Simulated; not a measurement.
# CaPt2Sn2, a composed functional: a self-consistent calculation at fixed positions

Program: an electronic-structure code (development build), plane waves with its own PAW datasets. The cell is a known structure type with other elements put in, at an estimated volume. It was generated, and needn't be a real material.

## Input

Lengths are in Å, energies in eV and positions fractional. Keys for the starting density, mixing and convergence are left out.

```yaml
crystal:
  lattice:
    - [0.0, 4.581607, 0.0]
    - [4.581607, 0.0, 0.0]
    - [2.290803, 2.290803, -5.290049]
  atoms:
    - { symbol: Ca, position: [0.0, 0.0, 0.0] }
    - { symbol: Pt, position: [0.75, 0.25, 0.5] }
    - { symbol: Pt, position: [0.25, 0.75, 0.5] }
    - { symbol: Sn, position: [0.379, 0.379, 0.242] }
    - { symbol: Sn, position: [0.621, 0.621, 0.758] }
kpoints:
  mp_grid: { grid: [4, 4, 4], shift: [0.0, 0.0, 0.5] }
magnetization:
  spin_polarized: false
scf:
  occupations: { method: fermi_dirac }
  lower_state_search: "off"
hamiltonian:
  pseudopotentials: { kind: paw }
  xc: { exchange: { rpw86: 0.35, b88: 0.65 }, correlation: pbe }
basis:
  ecutwfc: 420
```

## Result

- Free energy: -39091.4678 eV per cell, -7818.2936 eV per atom (its zero depends on the PAW datasets)
- Energy extrapolated to zero smearing: -39091.4222 eV per cell
- Valence electrons: 74
- k-points at the start of the run: 11
- Spin: not polarised

Electrons near each atom are the smooth valence density's integral over a sphere (radii in Å: Ca 1.40, Pt 1.40, Sn 1.40). The spheres may overlap, only waves up to 11 Å⁻¹ are summed, and the values aren't ionic charges.

| Atom | Electrons |
|---|---|
| Ca 1 | 8.35 |
| Pt 2 | 17.01 |
| Pt 3 | 17.01 |
| Sn 4 | 12.55 |
| Sn 5 | 12.55 |

Long-wave Fourier components of the smooth valence density, as its integral over the cell times exp(-iG·r), in electrons:

| h k l | d, Å | Re | Im |
|---|---|---|---|
| 0 0 1 | 5.290 | -21.4 | 0.00 |
| 0 1 0 | 4.204 | -7.91 | 0.00 |
| 0 1 1 | 4.204 | -7.91 | 0.00 |
| 1 0 1 | 4.204 | -7.91 | 0.00 |
| 1 0 0 | 4.204 | -7.91 | 0.00 |
| 1 1 1 | 3.240 | -0.05 | 0.00 |
| 1 -1 0 | 3.240 | -0.05 | 0.00 |
| 1 0 2 | 2.795 | 15.1 | 0.00 |
| 0 1 2 | 2.795 | 15.1 | 0.00 |
| 0 1 -1 | 2.795 | 15.1 | 0.00 |
| 1 0 -1 | 2.795 | 15.1 | 0.00 |
| 1 1 0 | 2.763 | 26.0 | 0.00 |
| 1 1 2 | 2.763 | 26.0 | 0.00 |
| 1 -1 1 | 2.763 | 26.0 | 0.00 |

This state isn't known to be the ground state.
